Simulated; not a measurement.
# PtK2Cl6, r2SCAN: a self-consistent calculation at fixed positions

Program: an electronic-structure code (development build), plane waves with its own PAW datasets. The cell matches entry 2105520 of the Crystallography Open Database, at 0.989 times its volume per atom.

## Input

Lengths are in Å, energies in eV and positions fractional. Keys for the starting density, mixing and convergence are left out.

```yaml
crystal:
  lattice:
    - [0.0, 4.87237287, 4.87237287]
    - [4.87237287, 0.0, 4.87237287]
    - [4.87237287, 4.87237287, 0.0]
  atoms:
    - { symbol: Pt, position: [0.0, 0.0, 0.0] }
    - { symbol: K, position: [0.25, 0.25, 0.25] }
    - { symbol: K, position: [0.75, 0.75, 0.75] }
    - { symbol: Cl, position: [0.76346, 0.23654, 0.23654] }
    - { symbol: Cl, position: [0.23654, 0.76346, 0.23654] }
    - { symbol: Cl, position: [0.23654, 0.76346, 0.76346] }
    - { symbol: Cl, position: [0.76346, 0.23654, 0.76346] }
    - { symbol: Cl, position: [0.23654, 0.23654, 0.76346] }
    - { symbol: Cl, position: [0.76346, 0.76346, 0.23654] }
kpoints:
  mp_grid: { grid: [3, 3, 3], shift: [0.0, 0.0, 0.0] }
magnetization:
  spin_polarized: false
scf:
  occupations: { method: methfessel_paxton, width: 0.017 }
  lower_state_search: "off"
hamiltonian:
  pseudopotentials: { kind: paw }
  xc: r2scan
basis:
  ecutwfc: 500
```

## Result

- Free energy: -22135.9627 eV per cell, -2459.5514 eV per atom (its zero depends on the PAW datasets)
- Energy extrapolated to zero smearing: -22135.9627 eV per cell
- Valence electrons: 78
- k-points at the start of the run: 4
- Spin: not polarised

Electrons near each atom are the smooth valence density's integral over a sphere (radii in Å: Pt 1.40, K 1.40, Cl 1.28). The spheres may overlap, only waves up to 11 Å⁻¹ are summed, and the values aren't ionic charges.

| Atom | Electrons |
|---|---|
| Pt 1 | 17.27 |
| K 2 | 7.79 |
| K 3 | 7.79 |
| Cl 4 | 6.27 |
| Cl 5 | 6.27 |
| Cl 6 | 6.27 |
| Cl 7 | 6.27 |
| Cl 8 | 6.27 |
| Cl 9 | 6.27 |

Long-wave Fourier components of the smooth valence density, as its integral over the cell times exp(-iG·r), in electrons:

| h k l | d, Å | Re | Im |
|---|---|---|---|
| 0 0 1 | 5.626 | 18.2 | 0.00 |
| 0 1 0 | 5.626 | 18.2 | 0.00 |
| 1 0 0 | 5.626 | 18.2 | 0.00 |
| 1 1 1 | 5.626 | 18.2 | 0.00 |
| 0 1 1 | 4.872 | 11.6 | 0.00 |
| 1 0 1 | 4.872 | 11.6 | 0.00 |
| 1 1 0 | 4.872 | 11.6 | 0.00 |
| 0 1 -1 | 3.445 | 15.0 | 0.00 |
| 1 0 -1 | 3.445 | 15.0 | 0.00 |
| 1 1 2 | 3.445 | 15.0 | 0.00 |
| 1 2 1 | 3.445 | 15.0 | 0.00 |
| 1 -1 0 | 3.445 | 15.0 | 0.00 |
| 2 1 1 | 3.445 | 15.0 | 0.00 |
| 0 1 2 | 2.938 | 9.96 | 0.00 |

This state isn't known to be the ground state.
